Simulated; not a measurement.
# CuHg2Ti, r2SCANh: a self-consistent calculation at fixed positions

Program: an electronic-structure code (development build), plane waves with its own PAW datasets. The cell is strained, with displaced atoms. It was generated, and needn't be a real material.

## Input

Lengths are in Å, energies in eV and positions fractional. Keys for the starting density, mixing and convergence are left out.

```yaml
crystal:
  lattice:
    - [0.020067, 3.098594, 3.135447]
    - [3.092334, 0.038034, 3.117481]
    - [3.086908, 3.075201, 0.04346]
  atoms:
    - { symbol: Cu, position: [0.519554, 0.484524, 0.464408], spin: 1.0 }
    - { symbol: Hg, position: [0.72762, 0.76814, 0.711628] }
    - { symbol: Hg, position: [0.970534, 0.973974, 0.069823] }
    - { symbol: Ti, position: [0.221946, 0.173139, 0.276131], spin: 1.0 }
kpoints:
  mp_grid: { grid: [3, 3, 3], shift: [0, 0, 0] }
magnetization:
  spin_polarized: true
scf:
  occupations: { method: fermi_dirac }
hamiltonian:
  pseudopotentials: { kind: paw }
  xc: r2scanh
basis:
  ecutwfc: 500
```

## Result

The hybrid ran on the mesh above. Its free energy and density were then corrected to a 5×5×5 mesh, by adding the change that an r2SCAN run showed between the two meshes.

- Free energy: -36784.1429 eV per cell, -9196.0357 eV per atom (its zero depends on the PAW datasets)
- Valence electrons: 71
- k-points at the start of the run: 14
- Spin: collinear
- Total spin moment of the cell: about -0.2 μB

Electrons near each atom are the smooth valence density's integral over a sphere (radii in Å: Cu 1.40, Hg 1.40, Ti 1.40). The spheres may overlap, only waves up to 11 Å⁻¹ are summed, and the values aren't ionic charges. The spin moments are the program's own, from other spheres that don't overlap.

| Atom | Electrons | Spin moment, μB |
|---|---|---|
| Cu 1 | 18.94 | 0.00 |
| Hg 2 | 19.22 | -0.01 |
| Hg 3 | 19.34 | 0.00 |
| Ti 4 | 11.17 | -0.17 |

Long-wave Fourier components of the smooth valence density, as its integral over the cell times exp(-iG·r), in electrons:

| h k l | d, Å | Re | Im |
|---|---|---|---|
| 1 1 1 | 3.600 | -1.43 | -10.8 |
| 1 0 0 | 3.569 | -2.15 | 10.5 |
| 0 1 0 | 3.541 | 3.82 | 7.55 |
| 0 0 1 | 3.533 | -7.20 | -3.82 |
| 1 1 0 | 3.104 | 8.20 | -0.98 |
| 0 1 1 | 3.079 | 6.62 | -2.79 |
| 1 0 1 | 3.067 | 7.81 | -6.54 |
| 2 1 1 | 2.204 | 33.5 | 8.63 |
| 1 2 1 | 2.195 | 32.3 | 9.98 |
| 1 1 2 | 2.178 | 31.3 | 6.56 |
| 1 0 -1 | 2.177 | 32.3 | 1.89 |
| 1 -1 0 | 2.168 | 34.0 | -1.85 |
| 0 1 -1 | 2.160 | 31.4 | 3.54 |
| 2 2 1 | 1.884 | -1.89 | 4.84 |

This state isn't known to be the ground state.
